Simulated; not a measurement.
# Eu4Mg8, PBE +U: a self-consistent calculation at fixed positions

Program: an electronic-structure code (development build), plane waves with its own PAW datasets. The cell is strained, with displaced atoms. It was generated, and needn't be a real material.

## Input

Lengths are in Å, energies in eV and positions fractional. Keys for the starting density, mixing and convergence are left out.

```yaml
crystal:
  lattice:
    - [3.172643, 5.575821, 0.215685]
    - [-2.981356, 5.465381, 0.094899]
    - [0.195333, 0.289988, 10.365425]
  atoms:
    - { symbol: Eu, position: [0.339654, 0.345792, 0.074439], spin: 7.0 }
    - { symbol: Eu, position: [0.669922, 0.679507, 0.556454], spin: 7.0 }
    - { symbol: Eu, position: [0.349808, 0.352349, 0.437545], spin: 7.0 }
    - { symbol: Eu, position: [0.688846, 0.672053, 0.931417], spin: 7.0 }
    - { symbol: Mg, position: [0.018823, 0.003552, 0.994631] }
    - { symbol: Mg, position: [0.008734, 0.976614, 0.509925] }
    - { symbol: Mg, position: [0.828271, 0.858175, 0.24281] }
    - { symbol: Mg, position: [0.160552, 0.694451, 0.74253] }
    - { symbol: Mg, position: [0.309225, 0.836285, 0.246315] }
    - { symbol: Mg, position: [0.182654, 0.145912, 0.75561] }
    - { symbol: Mg, position: [0.837834, 0.296389, 0.254396] }
    - { symbol: Mg, position: [0.651327, 0.145667, 0.755638] }
kpoints:
  mp_grid: { grid: [4, 4, 2], shift: [0.0, 0.5, 0.5] }
magnetization:
  spin_polarized: true
scf:
  occupations: { method: fermi_dirac }
hamiltonian:
  pseudopotentials: { kind: paw }
  xc: pbe
  hubbard:
    sites: [{ species: Eu, l: f, u_eff: 5.94 }]
    projectors: all-electron-ortho-atomic
basis:
  ecutwfc: 420
```

## Result

- Free energy: -50456.5447 eV per cell, -4204.7121 eV per atom (its zero depends on the PAW datasets)
- Energy extrapolated to zero smearing: -50456.3970 eV per cell
- Valence electrons: 148
- k-points at the start of the run: 16
- Spin: collinear
- Total spin moment of the cell: about 29.8 μB

Electrons near each atom are the smooth valence density's integral over a sphere (radii in Å: Eu 1.40, Mg 1.40). The spheres may overlap, only waves up to 11 Å⁻¹ are summed, and the values aren't ionic charges. The spin moments are the program's own, from other spheres that don't overlap.

| Atom | Electrons | Spin moment, μB |
|---|---|---|
| Eu 1 | 14.83 | 7.05 |
| Eu 2 | 14.82 | 7.05 |
| Eu 3 | 14.83 | 7.03 |
| Eu 4 | 14.82 | 7.01 |
| Mg 5 | 8.90 | 0.01 |
| Mg 6 | 8.91 | 0.01 |
| Mg 7 | 8.90 | 0.01 |
| Mg 8 | 8.91 | 0.01 |
| Mg 9 | 8.89 | 0.01 |
| Mg 10 | 8.89 | 0.02 |
| Mg 11 | 8.91 | 0.01 |
| Mg 12 | 8.88 | 0.02 |

Long-wave Fourier components of the smooth valence density, as its integral over the cell times exp(-iG·r), in electrons:

| h k l | d, Å | Re | Im |
|---|---|---|---|
| 0 0 1 | 10.348 | -0.34 | -0.17 |
| 1 1 0 | 5.512 | 2.35 | 5.92 |
| 1 0 0 | 5.448 | -1.25 | -0.73 |
| 0 1 0 | 5.294 | 4.09 | 3.57 |
| 0 0 2 | 5.174 | 2.29 | -0.66 |
| 1 1 1 | 4.980 | 3.75 | -7.43 |
| 1 0 1 | 4.944 | -1.44 | 0.31 |
| 1 1 -1 | 4.757 | -7.62 | 3.58 |
| 0 1 -1 | 4.723 | 8.07 | -4.94 |
| 1 0 -1 | 4.706 | 5.31 | -0.46 |
| 0 1 1 | 4.703 | -5.41 | 0.66 |
| 1 1 2 | 3.880 | -7.30 | -1.70 |
| 1 0 2 | 3.869 | -11.4 | 1.63 |
| 0 1 -2 | 3.710 | -14.9 | 3.87 |

This state isn't known to be the ground state.
